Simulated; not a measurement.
# CaO, a composed functional: a self-consistent calculation at fixed positions

Program: an electronic-structure code (development build), plane waves with its own PAW datasets. The cell matches entry 9006720 of the Crystallography Open Database, at 1.037 times its volume per atom.

## Input

Lengths are in Å, energies in eV and positions fractional. Keys for the starting density, mixing and convergence are left out.

```yaml
crystal:
  lattice:
    - [0.0, 2.48046801, 2.48046801]
    - [2.48046801, 0.0, 2.48046801]
    - [2.48046801, 2.48046801, 0.0]
  atoms:
    - { symbol: Ca, position: [0.0, 0.0, 0.0] }
    - { symbol: O, position: [0.5, 0.5, 0.5] }
kpoints:
  mp_grid: { grid: [6, 6, 6], shift: [0.0, 0.0, 0.0] }
magnetization:
  spin_polarized: false
scf:
  occupations: { method: fermi_dirac }
  lower_state_search: "off"
hamiltonian:
  pseudopotentials: { kind: paw }
  xc: { exchange: { rpbe: 0.86, slater: 0.14 }, correlation: pbe }
basis:
  ecutwfc: 420
```

## Result

- Free energy: -2380.8179 eV per cell, -1190.4090 eV per atom (its zero depends on the PAW datasets)
- Energy extrapolated to zero smearing: -2380.8179 eV per cell
- Valence electrons: 16
- k-points at the start of the run: 16
- Spin: not polarised

Electrons near each atom are the smooth valence density's integral over a sphere (radii in Å: Ca 1.40, O 0.95). The spheres may overlap, only waves up to 11 Å⁻¹ are summed, and the values aren't ionic charges.

| Atom | Electrons |
|---|---|
| Ca 1 | 8.53 |
| O 2 | 5.62 |

Long-wave Fourier components of the smooth valence density, as its integral over the cell times exp(-iG·r), in electrons:

| h k l | d, Å | Re | Im |
|---|---|---|---|
| 0 0 1 | 2.864 | 1.00 | 0.00 |
| 0 1 0 | 2.864 | 1.00 | 0.00 |
| 1 0 0 | 2.864 | 1.00 | 0.00 |
| 1 1 1 | 2.864 | 1.00 | 0.00 |
| 0 1 1 | 2.481 | 8.68 | 0.00 |
| 1 0 1 | 2.481 | 8.68 | 0.00 |
| 1 1 0 | 2.481 | 8.68 | 0.00 |
| 0 1 -1 | 1.754 | 5.24 | 0.00 |
| 1 0 -1 | 1.754 | 5.24 | 0.00 |
| 1 1 2 | 1.754 | 5.24 | 0.00 |
| 1 -1 0 | 1.754 | 5.24 | 0.00 |
| 1 2 1 | 1.754 | 5.24 | 0.00 |
| 2 1 1 | 1.754 | 5.24 | 0.00 |
| 1 1 -1 | 1.496 | 0.28 | 0.00 |

This state isn't known to be the ground state.
